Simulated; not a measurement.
# NbTe, a composed functional: a self-consistent calculation at fixed positions

Program: an electronic-structure code (development build), plane waves with its own PAW datasets. The cell is a known structure type with other elements put in, at an estimated volume. It was generated, and needn't be a real material.

## Input

Lengths are in Å, energies in eV and positions fractional. Keys for the starting density, mixing and convergence are left out.

```yaml
crystal:
  lattice:
    - [3.61519735, 0.0, 0.0]
    - [0.0, 3.61519735, 0.0]
    - [0.0, 0.0, 3.61519735]
  atoms:
    - { symbol: Nb, position: [0.0, 0.0, 0.0], spin: 1.0 }
    - { symbol: Te, position: [0.5, 0.5, 0.5], spin: 0.0 }
kpoints:
  mp_grid: { grid: [5, 5, 5], shift: [0, 0, 0] }
magnetization:
  spin_polarized: true
scf:
  occupations: { method: fermi_dirac }
hamiltonian:
  pseudopotentials: { kind: paw }
  xc: { preset: r2scan0, exx: 0.351 }
basis:
  ecutwfc: 500
```

## Result

- Free energy: -11556.7488 eV per cell, -5778.3744 eV per atom (its zero depends on the PAW datasets)
- Energy extrapolated to zero smearing: -11556.7482 eV per cell
- Valence electrons: 29
- k-points at the start of the run: 10
- Spin: collinear
- Total spin moment of the cell: about 0.9 μB

Electrons near each atom are the smooth valence density's integral over a sphere (radii in Å: Nb 1.40, Te 1.40). The spheres may overlap, only waves up to 11 Å⁻¹ are summed, and the values aren't ionic charges. The spin moments are the program's own, from other spheres that don't overlap.

| Atom | Electrons | Spin moment, μB |
|---|---|---|
| Nb 1 | 10.95 | 0.89 |
| Te 2 | 14.13 | -0.18 |

Long-wave Fourier components of the smooth valence density, as its integral over the cell times exp(-iG·r), in electrons:

| h k l | d, Å | Re | Im |
|---|---|---|---|
| 0 0 1 | 3.615 | -2.81 | 0.00 |
| 0 1 0 | 3.615 | -2.79 | 0.00 |
| 1 0 0 | 3.615 | -2.81 | 0.00 |
| 0 1 1 | 2.556 | 13.5 | 0.00 |
| 0 1 -1 | 2.556 | 13.5 | 0.00 |
| 1 0 1 | 2.556 | 13.4 | 0.00 |
| 1 0 -1 | 2.556 | 13.5 | 0.00 |
| 1 1 0 | 2.556 | 13.5 | 0.00 |
| 1 -1 0 | 2.556 | 13.5 | 0.00 |
| 1 1 1 | 2.087 | -2.36 | 0.00 |
| 1 1 -1 | 2.087 | -2.34 | 0.00 |
| 1 -1 1 | 2.087 | -2.36 | 0.00 |
| 1 -1 -1 | 2.087 | -2.34 | 0.00 |
| 0 0 2 | 1.808 | 8.23 | 0.00 |

This state isn't known to be the ground state.
